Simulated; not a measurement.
# Si4Hf3, PBE: a self-consistent calculation at fixed positions

Program: an electronic-structure code (development build), plane waves with its own PAW datasets. The cell is a crystal's, with a point defect. It was generated, and needn't be a real material.

## Input

Lengths are in Å, energies in eV and positions fractional. Keys for the starting density, mixing and convergence are left out.

```yaml
crystal:
  lattice:
    - [6.577913, -0.089031, -0.096247]
    - [-0.048748, 3.694234, 0.096921]
    - [-0.072971, 0.134204, 5.170426]
  atoms:
    - { symbol: Si, position: [0.043316, 0.255716, 0.59354] }
    - { symbol: Si, position: [0.475727, 0.808132, 0.094566] }
    - { symbol: Si, position: [0.582217, 0.270855, 0.909786] }
    - { symbol: Si, position: [0.955863, 0.735937, 0.385962] }
    - { symbol: Hf, position: [0.178257, 0.187359, 0.116607] }
    - { symbol: Hf, position: [0.339681, 0.749319, 0.605339] }
    - { symbol: Hf, position: [0.832748, 0.678574, 0.85522] }
kpoints:
  mp_grid: { grid: [3, 5, 4], shift: [0.5, 0.0, 0.0] }
magnetization:
  spin_polarized: false
scf:
  occupations: { method: fermi_dirac }
  lower_state_search: "off"
hamiltonian:
  pseudopotentials: { kind: paw }
  xc: pbe
basis:
  ecutwfc: 420
```

## Result

- Free energy: -49706.7819 eV per cell, -7100.9688 eV per atom (its zero depends on the PAW datasets)
- Energy extrapolated to zero smearing: -49706.7203 eV per cell
- Valence electrons: 94
- k-points at the start of the run: 31
- Spin: not polarised

Electrons near each atom are the smooth valence density's integral over a sphere (radii in Å: Si 1.40, Hf 1.40). The spheres may overlap, only waves up to 11 Å⁻¹ are summed, and the values aren't ionic charges.

| Atom | Electrons |
|---|---|
| Si 1 | 4.10 |
| Si 2 | 4.04 |
| Si 3 | 4.21 |
| Si 4 | 3.96 |
| Hf 5 | 24.20 |
| Hf 6 | 24.06 |
| Hf 7 | 24.41 |

Long-wave Fourier components of the smooth valence density, as its integral over the cell times exp(-iG·r), in electrons:

| h k l | d, Å | Re | Im |
|---|---|---|---|
| 1 0 0 | 6.574 | 9.61 | -19.6 |
| 0 0 1 | 5.164 | 12.9 | 16.0 |
| 1 0 -1 | 4.117 | 31.1 | 16.2 |
| 1 0 1 | 4.007 | -0.54 | 6.81 |
| 0 1 0 | 3.690 | -0.90 | 19.0 |
| 2 0 0 | 3.287 | -24.4 | 17.2 |
| 1 -1 0 | 3.253 | 12.5 | -4.50 |
| 1 1 0 | 3.183 | -15.0 | -22.1 |
| 0 1 1 | 3.078 | -30.9 | -27.3 |
| 0 1 -1 | 2.931 | 31.7 | -4.99 |
| 1 -1 -1 | 2.829 | 22.5 | -2.70 |
| 2 0 -1 | 2.808 | 20.8 | -8.59 |
| 1 1 1 | 2.748 | -31.9 | 1.59 |
| 2 0 1 | 2.739 | -34.8 | -17.1 |

This state isn't known to be the ground state.
